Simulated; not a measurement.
# CaMg2Pr2, PBE: a self-consistent calculation at fixed positions

Program: an electronic-structure code (development build), plane waves with its own PAW datasets. The cell is a known structure type with other elements put in, then strained and with its atoms displaced. It was generated, and needn't be a real material.

## Input

Lengths are in Å, energies in eV and positions fractional. Keys for the starting density, mixing and convergence are left out.

```yaml
crystal:
  lattice:
    - [2.452865, 4.128777, 0.007031]
    - [-2.327662, 4.056491, -0.002951]
    - [0.0164, 0.00387, 7.808357]
  atoms:
    - { symbol: Ca, position: [0.003863, 0.996365, 0.00542] }
    - { symbol: Mg, position: [0.342258, 0.333246, 0.631466] }
    - { symbol: Mg, position: [0.654594, 0.672749, 0.362581] }
    - { symbol: Pr, position: [0.341277, 0.32508, 0.247626], spin: 2.0 }
    - { symbol: Pr, position: [0.664302, 0.66441, 0.75553], spin: -2.0 }
kpoints:
  mp_grid: { grid: [4, 5, 3], shift: [0.0, 0.5, 0.0] }
magnetization:
  spin_polarized: true
scf:
  occupations: { method: gaussian, width: 0.0184 }
hamiltonian:
  pseudopotentials: { kind: paw }
  xc: pbe
basis:
  ecutwfc: 420
```

## Result

- Free energy: -19529.6804 eV per cell, -3905.9361 eV per atom (its zero depends on the PAW datasets)
- Energy extrapolated to zero smearing: -19529.6798 eV per cell
- Valence electrons: 56
- k-points at the start of the run: 31
- Spin: collinear
- Total spin moment of the cell: about 0.0 μB

Electrons near each atom are the smooth valence density's integral over a sphere (radii in Å: Ca 1.40, Mg 1.40, Pr 1.40). The spheres may overlap, only waves up to 11 Å⁻¹ are summed, and the values aren't ionic charges. The spin moments are the program's own, from other spheres that don't overlap.

| Atom | Electrons | Spin moment, μB |
|---|---|---|
| Ca 1 | 8.50 | 0.00 |
| Mg 2 | 9.08 | -0.05 |
| Mg 3 | 9.08 | 0.05 |
| Pr 4 | 10.59 | 2.41 |
| Pr 5 | 10.57 | -2.43 |

Long-wave Fourier components of the smooth valence density, as its integral over the cell times exp(-iG·r), in electrons:

| h k l | d, Å | Re | Im |
|---|---|---|---|
| 0 0 1 | 7.808 | -2.99 | -0.55 |
| 1 0 0 | 4.182 | -10.6 | -0.12 |
| 1 1 0 | 4.091 | -8.17 | -0.06 |
| 0 1 0 | 4.073 | -8.45 | 0.05 |
| 0 0 2 | 3.904 | -10.3 | -0.22 |
| 1 0 1 | 3.693 | 9.37 | 0.40 |
| 1 0 -1 | 3.680 | 14.5 | 0.00 |
| 1 1 1 | 3.625 | 12.9 | -0.21 |
| 1 1 -1 | 3.623 | 8.77 | -0.52 |
| 0 1 -1 | 3.616 | 13.2 | 1.08 |
| 0 1 1 | 3.607 | 8.84 | -0.37 |
| 1 0 2 | 2.860 | 0.04 | -1.18 |
| 1 0 -2 | 2.848 | 23.5 | -0.09 |
| 1 1 2 | 2.826 | 23.5 | -0.02 |

This state isn't known to be the ground state. An open f shell has many self-consistent states, and a run often ends in a higher one.
